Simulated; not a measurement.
# WBr2ZnO6, r2SCAN: a self-consistent calculation at fixed positions

Program: an electronic-structure code (development build), plane waves with its own PAW datasets. The cell is a known structure type with other elements put in, at an estimated volume. It was generated, and needn't be a real material.

## Input

Lengths are in Å, energies in eV and positions fractional. Keys for the starting density, mixing and convergence are left out.

```yaml
crystal:
  lattice:
    - [0.0, 3.869956, 3.869956]
    - [3.869956, 0.0, 3.869956]
    - [3.869956, 3.869956, 0.0]
  atoms:
    - { symbol: W, position: [0.0, 0.0, 0.0] }
    - { symbol: Br, position: [0.25, 0.25, 0.25] }
    - { symbol: Br, position: [0.75, 0.75, 0.75] }
    - { symbol: Zn, position: [0.5, 0.5, 0.5] }
    - { symbol: O, position: [0.776, 0.224, 0.224] }
    - { symbol: O, position: [0.224, 0.776, 0.224] }
    - { symbol: O, position: [0.224, 0.776, 0.776] }
    - { symbol: O, position: [0.776, 0.224, 0.776] }
    - { symbol: O, position: [0.224, 0.224, 0.776] }
    - { symbol: O, position: [0.776, 0.776, 0.224] }
kpoints:
  mp_grid: { grid: [4, 4, 4], shift: [0.0, 0.0, 0.0] }
magnetization:
  spin_polarized: false
scf:
  occupations: { method: fermi_dirac }
  lower_state_search: "off"
hamiltonian:
  pseudopotentials: { kind: paw }
  xc: r2scan
basis:
  ecutwfc: 500
```

## Result

- Free energy: -22705.1113 eV per cell, -2270.5111 eV per atom (its zero depends on the PAW datasets)
- Energy extrapolated to zero smearing: -22704.9390 eV per cell
- Valence electrons: 76
- k-points at the start of the run: 8
- Spin: not polarised

Electrons near each atom are the smooth valence density's integral over a sphere (radii in Å: W 1.40, Br 1.40, Zn 1.40, O 0.95). The spheres may overlap, only waves up to 11 Å⁻¹ are summed, and the values aren't ionic charges.

| Atom | Electrons |
|---|---|
| W 1 | 16.27 |
| Br 2 | 5.68 |
| Br 3 | 5.68 |
| Zn 4 | 11.30 |
| O 5 | 5.81 |
| O 6 | 5.81 |
| O 7 | 5.81 |
| O 8 | 5.81 |
| O 9 | 5.81 |
| O 10 | 5.81 |

Long-wave Fourier components of the smooth valence density, as its integral over the cell times exp(-iG·r), in electrons:

| h k l | d, Å | Re | Im |
|---|---|---|---|
| 0 1 0 | 4.469 | 5.20 | 0.00 |
| 1 0 0 | 4.469 | 5.20 | 0.00 |
| 1 1 1 | 4.469 | 5.20 | 0.00 |
| 0 0 1 | 4.469 | 5.20 | 0.00 |
| 0 1 1 | 3.870 | 21.2 | 0.00 |
| 1 0 1 | 3.870 | 21.2 | 0.00 |
| 1 1 0 | 3.870 | 21.2 | 0.00 |
| 1 2 1 | 2.736 | 11.5 | 0.00 |
| 2 1 1 | 2.736 | 11.5 | 0.00 |
| 0 1 -1 | 2.736 | 11.5 | 0.00 |
| 1 0 -1 | 2.736 | 11.5 | 0.00 |
| 1 1 2 | 2.736 | 11.5 | 0.00 |
| 1 -1 0 | 2.736 | 11.5 | 0.00 |
| 1 2 0 | 2.334 | -3.07 | 0.00 |

This state isn't known to be the ground state.
